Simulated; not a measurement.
# Rb4Mn2Na2O8, r2SCAN: a self-consistent calculation at fixed positions

Program: an electronic-structure code (development build), plane waves with its own PAW datasets. The cell is strained, with displaced atoms. It was generated, and needn't be a real material.

## Input

Lengths are in Å, energies in eV and positions fractional. Keys for the starting density, mixing and convergence are left out.

```yaml
crystal:
  lattice:
    - [5.86049, 0.016457, 0.084404]
    - [0.016664, 6.024073, 0.064887]
    - [-0.192004, 0.085313, 7.668804]
  atoms:
    - { symbol: Rb, position: [0.29651, 0.228783, 0.512592] }
    - { symbol: Rb, position: [0.693187, 0.751357, 0.504934] }
    - { symbol: Rb, position: [0.866501, 0.246787, 0.812149] }
    - { symbol: Rb, position: [0.143162, 0.756646, 0.172945] }
    - { symbol: Mn, position: [0.784244, 0.25497, 0.259382] }
    - { symbol: Mn, position: [0.21453, 0.751448, 0.739607] }
    - { symbol: Na, position: [0.361974, 0.24796, 0.025772] }
    - { symbol: Na, position: [0.625858, 0.757372, 0.977822] }
    - { symbol: O, position: [0.782707, 0.250631, 0.465551] }
    - { symbol: O, position: [0.196625, 0.746696, 0.525834] }
    - { symbol: O, position: [0.047376, 0.253179, 0.18914] }
    - { symbol: O, position: [0.949807, 0.760033, 0.818543] }
    - { symbol: O, position: [0.661914, 0.003397, 0.178343] }
    - { symbol: O, position: [0.365578, 0.497484, 0.81146] }
    - { symbol: O, position: [0.346509, 0.983185, 0.8102] }
    - { symbol: O, position: [0.638127, 0.47131, 0.185548] }
kpoints:
  mp_grid: { grid: [3, 3, 3], shift: [0.0, 0.0, 0.5] }
magnetization:
  spin_polarized: false
scf:
  occupations: { method: methfessel_paxton, width: 0.0669 }
  lower_state_search: "off"
hamiltonian:
  pseudopotentials: { kind: paw }
  xc: r2scan
basis:
  ecutwfc: 500
```

## Result

- Free energy: -28452.1109 eV per cell, -1778.2569 eV per atom (its zero depends on the PAW datasets)
- Energy extrapolated to zero smearing: -28452.1095 eV per cell
- Valence electrons: 132
- k-points at the start of the run: 14
- Spin: not polarised

Electrons near each atom are the smooth valence density's integral over a sphere (radii in Å: Rb 1.40, Mn 1.40, Na 1.40, O 0.95). The spheres may overlap, only waves up to 11 Å⁻¹ are summed, and the values aren't ionic charges.

| Atom | Electrons |
|---|---|
| Rb 1 | 7.51 |
| Rb 2 | 7.49 |
| Rb 3 | 7.48 |
| Rb 4 | 7.48 |
| Mn 5 | 17.85 |
| Mn 6 | 17.19 |
| Na 7 | 8.48 |
| Na 8 | 8.49 |
| O 9 | 5.81 |
| O 10 | 5.73 |
| O 11 | 5.75 |
| O 12 | 5.73 |
| O 13 | 5.64 |
| O 14 | 5.62 |
| O 15 | 5.71 |
| O 16 | 5.74 |

Long-wave Fourier components of the smooth valence density, as its integral over the cell times exp(-iG·r), in electrons:

| h k l | d, Å | Re | Im |
|---|---|---|---|
| 0 0 1 | 7.669 | 8.36 | 0.79 |
| 0 1 0 | 6.023 | 1.80 | -0.55 |
| 1 0 0 | 5.861 | -0.43 | -0.31 |
| 0 1 1 | 4.788 | -28.9 | 1.13 |
| 0 1 -1 | 4.687 | 29.2 | -0.50 |
| 1 0 -1 | 4.681 | -36.3 | -0.05 |
| 1 0 1 | 4.633 | 22.0 | -0.36 |
| 1 1 0 | 4.213 | 19.3 | -0.55 |
| 1 -1 0 | 4.188 | -17.4 | -0.73 |
| 0 0 2 | 3.835 | -16.8 | -2.05 |
| 1 -1 -1 | 3.712 | 3.19 | -0.17 |
| 1 1 1 | 3.704 | -14.2 | 0.05 |
| 1 1 -1 | 3.681 | -2.70 | 1.68 |
| 1 -1 1 | 3.641 | 15.6 | 2.60 |

This state isn't known to be the ground state.
